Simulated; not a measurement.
# B2P6, a composed functional: a self-consistent calculation at fixed positions

Program: an electronic-structure code (development build), plane waves with its own PAW datasets. The cell is a known structure type with other elements put in, then strained and with its atoms displaced. It was generated, and needn't be a real material.

## Input

Lengths are in Å, energies in eV and positions fractional. Keys for the starting density, mixing and convergence are left out.

```yaml
crystal:
  lattice:
    - [3.09276, -0.00028, 0.013225]
    - [1.546831, -5.009593, 0.009851]
    - [-0.033213, 0.005047, -7.79866]
  atoms:
    - { symbol: B, position: [0.746588, 0.508282, 0.763088] }
    - { symbol: B, position: [0.212835, 0.497385, 0.248165] }
    - { symbol: P, position: [0.459643, 0.129628, 0.747723] }
    - { symbol: P, position: [0.600987, 0.87569, 0.242887] }
    - { symbol: P, position: [0.137788, 0.754237, 0.963691] }
    - { symbol: P, position: [0.842098, 0.269278, 0.437235] }
    - { symbol: P, position: [0.932896, 0.24926, 0.04923] }
    - { symbol: P, position: [0.078972, 0.754907, 0.55357] }
kpoints:
  mp_grid: { grid: [4, 2, 2], shift: [0, 0, 0] }
magnetization:
  spin_polarized: false
scf:
  occupations: { method: fermi_dirac }
hamiltonian:
  pseudopotentials: { kind: paw }
  xc: { exchange: pbe, correlation: pbe, exx: { coeff: 0.052 } }
basis:
  ecutwfc: 420
```

## Result

The hybrid ran on the mesh above. Its free energy and density were then corrected to a 6×4×3 mesh, by adding the change that a PBE run showed between the two meshes.

- Free energy: -4837.1774 eV per cell, -604.6472 eV per atom (its zero depends on the PAW datasets)
- Valence electrons: 36
- k-points at the start of the run: 12
- Spin: not polarised

Electrons near each atom are the smooth valence density's integral over a sphere (radii in Å: B 1.15, P 1.39). The spheres may overlap, only waves up to 11 Å⁻¹ are summed, and the values aren't ionic charges.

| Atom | Electrons |
|---|---|
| B 1 | 2.27 |
| B 2 | 2.37 |
| P 3 | 4.15 |
| P 4 | 4.23 |
| P 5 | 4.19 |
| P 6 | 4.13 |
| P 7 | 4.20 |
| P 8 | 4.09 |

Long-wave Fourier components of the smooth valence density, as its integral over the cell times exp(-iG·r), in electrons:

| h k l | d, Å | Re | Im |
|---|---|---|---|
| 0 0 1 | 7.798 | 0.62 | -0.57 |
| 0 1 0 | 5.009 | 0.16 | 0.02 |
| 0 1 -1 | 4.217 | -0.21 | -0.01 |
| 0 1 1 | 4.212 | 0.63 | 0.24 |
| 0 0 2 | 3.899 | -0.43 | -0.20 |
| 0 1 -2 | 3.079 | -0.51 | 0.79 |
| 0 1 2 | 3.075 | 0.72 | -0.22 |
| 1 1 0 | 2.955 | 0.61 | 0.50 |
| 1 0 0 | 2.955 | 2.17 | 0.61 |
| 1 1 -1 | 2.771 | 0.04 | -1.09 |
| 1 0 -1 | 2.770 | 0.09 | -0.22 |
| 1 0 1 | 2.756 | 0.29 | -1.35 |
| 1 1 1 | 2.756 | -0.20 | -0.40 |
| 0 0 3 | 2.599 | 0.19 | -0.25 |

This state isn't known to be the ground state.
